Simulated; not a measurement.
# Sn2Fe2N2, PBE +U: a self-consistent calculation at fixed positions

Program: an electronic-structure code (development build), plane waves with its own PAW datasets. The cell is a known structure type with other elements put in, then strained and with its atoms displaced. It was generated, and needn't be a real material.

## Input

Lengths are in Å, energies in eV and positions fractional. Keys for the starting density, mixing and convergence are left out.

```yaml
crystal:
  lattice:
    - [1.548657, 2.671927, -0.011346]
    - [-1.543002, 2.668662, -0.000633]
    - [-0.035036, -0.022617, 10.144985]
  atoms:
    - { symbol: Sn, position: [0.009981, 0.976237, 0.981328] }
    - { symbol: Sn, position: [0.006267, 0.009927, 0.507047] }
    - { symbol: Fe, position: [0.347912, 0.352879, 0.256203], spin: 4.0 }
    - { symbol: Fe, position: [0.604274, 0.705181, 0.737434], spin: -4.0 }
    - { symbol: "N", position: [0.70485, 0.661799, 0.105515] }
    - { symbol: "N", position: [0.288507, 0.313868, 0.596885] }
kpoints:
  mp_grid: { grid: [7, 7, 2], shift: [0.5, 0.5, 0.0] }
magnetization:
  spin_polarized: true
scf:
  occupations: { method: fermi_dirac }
hamiltonian:
  pseudopotentials: { kind: paw }
  xc: pbe
  hubbard:
    projectors: all-electron-ortho-atomic
    sites: [{ species: Fe, l: d, u: 5.09, j: 0.63 }]
    double_counting: amf
basis:
  ecutwfc: 420
```

## Result

- Free energy: -21776.7064 eV per cell, -3629.4511 eV per atom (its zero depends on the PAW datasets)
- Energy extrapolated to zero smearing: -21776.6915 eV per cell
- Valence electrons: 70
- k-points at the start of the run: 50
- Spin: collinear
- Total spin moment of the cell: about -0.1 μB

Electrons near each atom are the smooth valence density's integral over a sphere (radii in Å: Sn 1.40, Fe 1.40, N 1.02). The spheres may overlap, only waves up to 11 Å⁻¹ are summed, and the values aren't ionic charges. The spin moments are the program's own, from other spheres that don't overlap.

| Atom | Electrons | Spin moment, μB |
|---|---|---|
| Sn 1 | 12.53 | 0.01 |
| Sn 2 | 13.07 | 0.00 |
| Fe 3 | 15.15 | 0.65 |
| Fe 4 | 15.38 | -0.72 |
| N 5 | 4.87 | -0.05 |
| N 6 | 5.23 | 0.02 |

Long-wave Fourier components of the smooth valence density, as its integral over the cell times exp(-iG·r), in electrons:

| h k l | d, Å | Re | Im |
|---|---|---|---|
| 0 0 1 | 10.145 | -2.03 | 1.86 |
| 0 0 2 | 5.072 | -3.21 | -7.76 |
| 0 0 3 | 3.382 | 3.21 | 4.62 |
| 1 0 0 | 2.678 | -1.54 | -3.04 |
| 0 1 0 | 2.673 | 2.38 | 2.17 |
| 1 1 0 | 2.670 | 2.88 | -0.27 |
| 1 0 -1 | 2.595 | 12.1 | 5.41 |
| 0 1 1 | 2.587 | -15.2 | 10.2 |
| 1 1 -1 | 2.585 | -16.4 | -1.93 |
| 1 0 1 | 2.584 | -10.5 | 3.34 |
| 0 1 -1 | 2.583 | 15.4 | 0.55 |
| 1 1 1 | 2.579 | 18.0 | -1.27 |
| 0 0 4 | 2.536 | 27.9 | 0.22 |
| 1 0 -2 | 2.376 | 24.0 | -2.00 |

This state isn't known to be the ground state.
